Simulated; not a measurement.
# S2Bi4, BLYP: a self-consistent calculation at fixed positions

Program: an electronic-structure code (development build), plane waves with its own PAW datasets. The cell is a known structure type with other elements put in, then strained and with its atoms displaced. It was generated, and needn't be a real material.

## Input

Lengths are in Å, energies in eV and positions fractional. Keys for the starting density, mixing and convergence are left out.

```yaml
crystal:
  lattice:
    - [0.018065, 5.781751, 0.170054]
    - [7.228912, -2.868596, -0.080036]
    - [3.129277, -0.184203, -6.857379]
  atoms:
    - { symbol: S, position: [0.82397, 0.63323, 0.619867] }
    - { symbol: S, position: [0.1529, 0.350908, 0.378991] }
    - { symbol: Bi, position: [0.104451, 0.271775, 0.908934] }
    - { symbol: Bi, position: [0.857614, 0.709451, 0.113531] }
    - { symbol: Bi, position: [0.520702, 0.052415, 0.729924] }
    - { symbol: Bi, position: [0.477603, 0.947408, 0.251324] }
kpoints:
  mp_grid: { grid: [4, 3, 3], shift: [0.0, 0.5, 0.5] }
magnetization:
  spin_polarized: false
scf:
  occupations: { method: fermi_dirac }
  lower_state_search: "off"
hamiltonian:
  pseudopotentials: { kind: paw }
  xc: blyp
basis:
  ecutwfc: 420
```

## Result

- Free energy: -51509.6295 eV per cell, -8584.9383 eV per atom (its zero depends on the PAW datasets)
- Energy extrapolated to zero smearing: -51509.5044 eV per cell
- Valence electrons: 72
- k-points at the start of the run: 19
- Spin: not polarised

Electrons near each atom are the smooth valence density's integral over a sphere (radii in Å: S 1.32, Bi 1.40). The spheres may overlap, only waves up to 11 Å⁻¹ are summed, and the values aren't ionic charges.

| Atom | Electrons |
|---|---|
| S 1 | 4.88 |
| S 2 | 4.88 |
| Bi 3 | 12.54 |
| Bi 4 | 12.53 |
| Bi 5 | 12.55 |
| Bi 6 | 12.57 |

Long-wave Fourier components of the smooth valence density, as its integral over the cell times exp(-iG·r), in electrons:

| h k l | d, Å | Re | Im |
|---|---|---|---|
| 0 0 1 | 6.851 | 11.2 | -1.59 |
| 0 1 0 | 6.585 | 12.6 | -0.60 |
| 0 1 1 | 6.206 | 16.6 | 0.20 |
| 1 0 0 | 5.347 | -1.76 | 2.24 |
| 1 -1 0 | 5.232 | -6.90 | 0.76 |
| 1 -1 -1 | 4.677 | 9.85 | 2.70 |
| 1 0 1 | 4.472 | 11.6 | 0.34 |
| 1 0 -1 | 3.998 | 8.69 | 0.49 |
| 0 1 -1 | 3.991 | -14.8 | -1.11 |
| 1 -1 1 | 3.781 | 6.60 | 0.42 |
| 0 1 2 | 3.740 | 3.66 | -3.30 |
| 1 -2 -1 | 3.651 | -11.6 | -0.43 |
| 1 1 1 | 3.624 | -7.65 | -0.39 |
| 0 2 1 | 3.610 | -2.00 | 0.36 |

This state isn't known to be the ground state.
